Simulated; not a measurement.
# EuCuGa3, a composed functional: a self-consistent calculation at fixed positions

Program: an electronic-structure code (development build), plane waves with its own PAW datasets. The cell is strained, with displaced atoms. It was generated, and needn't be a real material.

## Input

Lengths are in Å, energies in eV and positions fractional. Keys for the starting density, mixing and convergence are left out.

```yaml
crystal:
  lattice:
    - [0.016782, 4.334702, -0.000259]
    - [4.19274, 0.016782, 0.038623]
    - [2.05629, 2.176067, -5.468606]
  atoms:
    - { symbol: Eu, position: [0.116094, 0.114438, 0.728868] }
    - { symbol: Cu, position: [0.504378, 0.53826, 0.974024] }
    - { symbol: Ga, position: [0.913588, 0.370204, 0.212269] }
    - { symbol: Ga, position: [0.354156, 0.861182, 0.24667] }
    - { symbol: Ga, position: [0.766717, 0.740858, 0.503525] }
kpoints:
  mp_grid: { grid: [5, 5, 4], shift: [0.0, 0.5, 0.0] }
magnetization:
  spin_polarized: false
scf:
  occupations: { method: gaussian, width: 0.1558 }
  lower_state_search: "off"
hamiltonian:
  pseudopotentials: { kind: paw }
  xc: { exchange: slater, correlation: lyp }
basis:
  ecutwfc: 420
```

## Result

- Free energy: -26023.1097 eV per cell, -5204.6219 eV per atom (its zero depends on the PAW datasets)
- Energy extrapolated to zero smearing: -26022.8441 eV per cell
- Valence electrons: 75
- k-points at the start of the run: 51
- Spin: not polarised

Electrons near each atom are the smooth valence density's integral over a sphere (radii in Å: Eu 1.40, Cu 1.40, Ga 1.40). The spheres may overlap, only waves up to 11 Å⁻¹ are summed, and the values aren't ionic charges.

| Atom | Electrons |
|---|---|
| Eu 1 | 14.66 |
| Cu 2 | 18.59 |
| Ga 3 | 12.08 |
| Ga 4 | 12.09 |
| Ga 5 | 12.20 |

Long-wave Fourier components of the smooth valence density, as its integral over the cell times exp(-iG·r), in electrons:

| h k l | d, Å | Re | Im |
|---|---|---|---|
| 0 0 1 | 5.487 | 6.83 | -5.72 |
| 1 0 1 | 4.032 | -11.8 | -3.92 |
| 1 0 0 | 4.031 | -3.67 | 0.00 |
| 0 1 0 | 3.940 | -7.87 | 6.85 |
| 0 1 1 | 3.893 | -10.2 | -0.68 |
| 1 1 1 | 3.025 | 14.9 | -2.13 |
| 1 -1 0 | 3.002 | 14.9 | 3.57 |
| 1 0 2 | 2.796 | -19.7 | 8.21 |
| 1 0 -1 | 2.795 | -17.2 | -9.02 |
| 0 1 -1 | 2.781 | -20.7 | -10.6 |
| 0 0 2 | 2.744 | -2.91 | -2.52 |
| 0 1 2 | 2.732 | -24.7 | 12.7 |
| 1 1 0 | 2.664 | 5.83 | -28.2 |
| 1 -1 1 | 2.648 | 3.10 | 31.8 |

This state isn't known to be the ground state.
